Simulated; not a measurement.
# P4Sn2Ge4, a composed functional: a self-consistent calculation at fixed positions

Program: an electronic-structure code (development build), plane waves with its own PAW datasets. The cell is a known structure type with other elements put in, at an estimated volume. It was generated, and needn't be a real material.

## Input

Lengths are in Å, energies in eV and positions fractional. Keys for the starting density, mixing and convergence are left out.

```yaml
crystal:
  lattice:
    - [6.93792, 0.0, 0.0]
    - [0.0, 6.93792, 0.0]
    - [0.0, 0.0, 3.977644]
  atoms:
    - { symbol: P, position: [0.17773, 0.67773, 0.5] }
    - { symbol: P, position: [0.32227, 0.17773, 0.5] }
    - { symbol: P, position: [0.82227, 0.32227, 0.5] }
    - { symbol: P, position: [0.67773, 0.82227, 0.5] }
    - { symbol: Sn, position: [0.0, 0.0, 0.0] }
    - { symbol: Sn, position: [0.5, 0.5, 0.0] }
    - { symbol: Ge, position: [0.37749, 0.87749, 0.0] }
    - { symbol: Ge, position: [0.12251, 0.37749, 0.0] }
    - { symbol: Ge, position: [0.62251, 0.12251, 0.0] }
    - { symbol: Ge, position: [0.87749, 0.62251, 0.0] }
kpoints:
  mp_grid: { grid: [3, 3, 5], shift: [0.5, 0.5, 0.0] }
magnetization:
  spin_polarized: false
scf:
  occupations: { method: cold, width: 0.1109 }
  lower_state_search: "off"
hamiltonian:
  pseudopotentials: { kind: paw }
  xc: { exchange: pbe, correlation: pbe }
total_charge: -1
basis:
  ecutwfc: 420
```

## Result

- Free energy: -32234.9904 eV per cell, -3223.4990 eV per atom (its zero depends on the PAW datasets)
- Energy extrapolated to zero smearing: -32234.9881 eV per cell
- Valence electrons: 105
- k-points at the start of the run: 9
- Spin: not polarised

Electrons near each atom are the smooth valence density's integral over a sphere (radii in Å: P 1.39, Sn 1.40, Ge 1.40). The spheres may overlap, only waves up to 11 Å⁻¹ are summed, and the values aren't ionic charges.

| Atom | Electrons |
|---|---|
| P 1 | 4.25 |
| P 2 | 4.25 |
| P 3 | 4.25 |
| P 4 | 4.25 |
| Sn 5 | 12.26 |
| Sn 6 | 12.26 |
| Ge 7 | 12.95 |
| Ge 8 | 12.95 |
| Ge 9 | 12.95 |
| Ge 10 | 12.95 |

Long-wave Fourier components of the smooth valence density, as its integral over the cell times exp(-iG·r), in electrons:

| h k l | d, Å | Re | Im |
|---|---|---|---|
| 1 1 0 | 4.906 | -5.04 | 0.00 |
| 1 -1 0 | 4.906 | -5.04 | 0.00 |
| 0 0 1 | 3.978 | 52.8 | 0.00 |
| 0 2 0 | 3.469 | 13.7 | 0.00 |
| 2 0 0 | 3.469 | 13.7 | 0.00 |
| 1 2 0 | 3.103 | 22.0 | 0.00 |
| 1 -2 0 | 3.103 | -22.0 | 0.00 |
| 2 1 0 | 3.103 | -22.0 | 0.00 |
| 2 -1 0 | 3.103 | 22.0 | 0.00 |
| 1 1 1 | 3.090 | -2.14 | 0.00 |
| 1 1 -1 | 3.090 | -2.14 | 0.00 |
| 1 -1 1 | 3.090 | -2.14 | 0.00 |
| 1 -1 -1 | 3.090 | -2.14 | 0.00 |
| 0 2 1 | 2.614 | 18.4 | 0.00 |

This state isn't known to be the ground state.
